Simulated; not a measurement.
# H2Cl2, r2SCAN: a self-consistent calculation at fixed positions

Program: an electronic-structure code (development build), plane waves with its own PAW datasets. The cell matches entry 9016437 of the Crystallography Open Database, at 1.050 times its volume per atom.

## Input

Lengths are in Å, energies in eV and positions fractional. Keys for the starting density, mixing and convergence are left out.

```yaml
crystal:
  lattice:
    - [-2.56749674, 0.0, 2.95976025]
    - [0.0, -5.46018603, 0.0]
    - [2.56749674, 0.0, 2.95976025]
  atoms:
    - { symbol: H, position: [0.919, 0.83, 0.081] }
    - { symbol: H, position: [0.081, 0.33, 0.919] }
    - { symbol: Cl, position: [0.75, 0.0, 0.25] }
    - { symbol: Cl, position: [0.25, 0.5, 0.75] }
kpoints:
  mp_grid: { grid: [5, 4, 5], shift: [0.5, 0.5, 0.5] }
magnetization:
  spin_polarized: false
scf:
  occupations: { method: fermi_dirac }
hamiltonian:
  pseudopotentials: { kind: paw }
  xc: r2scan
basis:
  ecutwfc: 500
```

## Result

- Free energy: -2201.2376 eV per cell, -550.3094 eV per atom (its zero depends on the PAW datasets)
- Energy extrapolated to zero smearing: -2201.2376 eV per cell
- Valence electrons: 16
- k-points at the start of the run: 18
- Spin: not polarised

Electrons near each atom are the smooth valence density's integral over a sphere (radii in Å: H 0.66, Cl 1.28). The spheres may overlap, only waves up to 11 Å⁻¹ are summed, and the values aren't ionic charges.

| Atom | Electrons |
|---|---|
| H 1 | 0.78 |
| H 2 | 0.78 |
| Cl 3 | 6.36 |
| Cl 4 | 6.36 |

Long-wave Fourier components of the smooth valence density, as its integral over the cell times exp(-iG·r), in electrons:

| h k l | d, Å | Re | Im |
|---|---|---|---|
| 0 0 1 | 3.879 | 1.17 | 0.00 |
| 1 0 0 | 3.879 | 1.17 | 0.00 |
| 0 1 1 | 3.162 | 0.55 | -7.77 |
| 0 1 -1 | 3.162 | -0.55 | 7.77 |
| 1 1 0 | 3.162 | -0.55 | 7.77 |
| 1 -1 0 | 3.162 | 0.55 | 7.77 |
| 1 0 1 | 2.960 | 7.71 | 0.00 |
| 0 2 0 | 2.730 | 5.63 | 0.99 |
| 1 0 -1 | 2.567 | -4.99 | 0.00 |
| 1 1 -1 | 2.323 | -0.49 | 0.50 |
| 1 -1 -1 | 2.323 | 0.49 | 0.50 |
| 0 2 1 | 2.233 | -0.32 | 0.48 |
| 0 2 -1 | 2.233 | -0.32 | 0.48 |
| 1 2 0 | 2.233 | -0.32 | 0.48 |

This state isn't known to be the ground state.
